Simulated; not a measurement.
# YSe, PBE: a self-consistent calculation at fixed positions

Program: an electronic-structure code (development build), plane waves with its own PAW datasets. The cell is a crystal's, with a point defect. It was generated, and needn't be a real material.

## Input

Lengths are in Å, energies in eV and positions fractional. Keys for the starting density, mixing and convergence are left out.

```yaml
crystal:
  lattice:
    - [-0.010479, 2.96988, 2.943708]
    - [2.893465, 0.017252, 2.915977]
    - [2.912979, 2.961663, -0.002262]
  atoms:
    - { symbol: "Y", position: [0.579857, 0.437516, 0.50118] }
    - { symbol: Se, position: [0.935883, 0.969354, 0.025842] }
kpoints:
  mp_grid: { grid: [5, 5, 5], shift: [0.5, 0.0, 0.5] }
magnetization:
  spin_polarized: false
scf:
  occupations: { method: fermi_dirac }
  lower_state_search: "off"
hamiltonian:
  pseudopotentials: { kind: paw }
  xc: pbe
basis:
  ecutwfc: 420
```

## Result

- Free energy: -9320.6609 eV per cell, -4660.3304 eV per atom (its zero depends on the PAW datasets)
- Energy extrapolated to zero smearing: -9320.6370 eV per cell
- Valence electrons: 27
- k-points at the start of the run: 63
- Spin: not polarised

Electrons near each atom are the smooth valence density's integral over a sphere (radii in Å: Y 1.40, Se 1.40). The spheres may overlap, only waves up to 11 Å⁻¹ are summed, and the values aren't ionic charges.

| Atom | Electrons |
|---|---|
| Y 1 | 8.98 |
| Se 2 | 15.25 |

Long-wave Fourier components of the smooth valence density, as its integral over the cell times exp(-iG·r), in electrons:

| h k l | d, Å | Re | Im |
|---|---|---|---|
| 1 0 0 | 3.403 | 5.57 | 7.58 |
| 0 0 1 | 3.391 | 5.66 | -1.88 |
| 1 1 1 | 3.387 | 4.73 | 5.68 |
| 0 1 0 | 3.361 | 6.05 | -0.04 |
| 1 0 1 | 2.957 | 15.0 | 0.04 |
| 1 1 0 | 2.931 | 13.9 | 5.44 |
| 0 1 1 | 2.908 | 15.4 | 2.24 |
| 2 1 1 | 2.091 | 7.99 | 4.25 |
| 1 1 2 | 2.077 | 10.8 | 1.78 |
| 1 0 -1 | 2.075 | 9.52 | 2.88 |
| 0 1 -1 | 2.073 | 10.3 | 3.97 |
| 1 -1 0 | 2.070 | 9.79 | -0.69 |
| 1 2 1 | 2.054 | 9.35 | 5.49 |
| 2 0 1 | 1.783 | 4.27 | 6.00 |

This state isn't known to be the ground state.
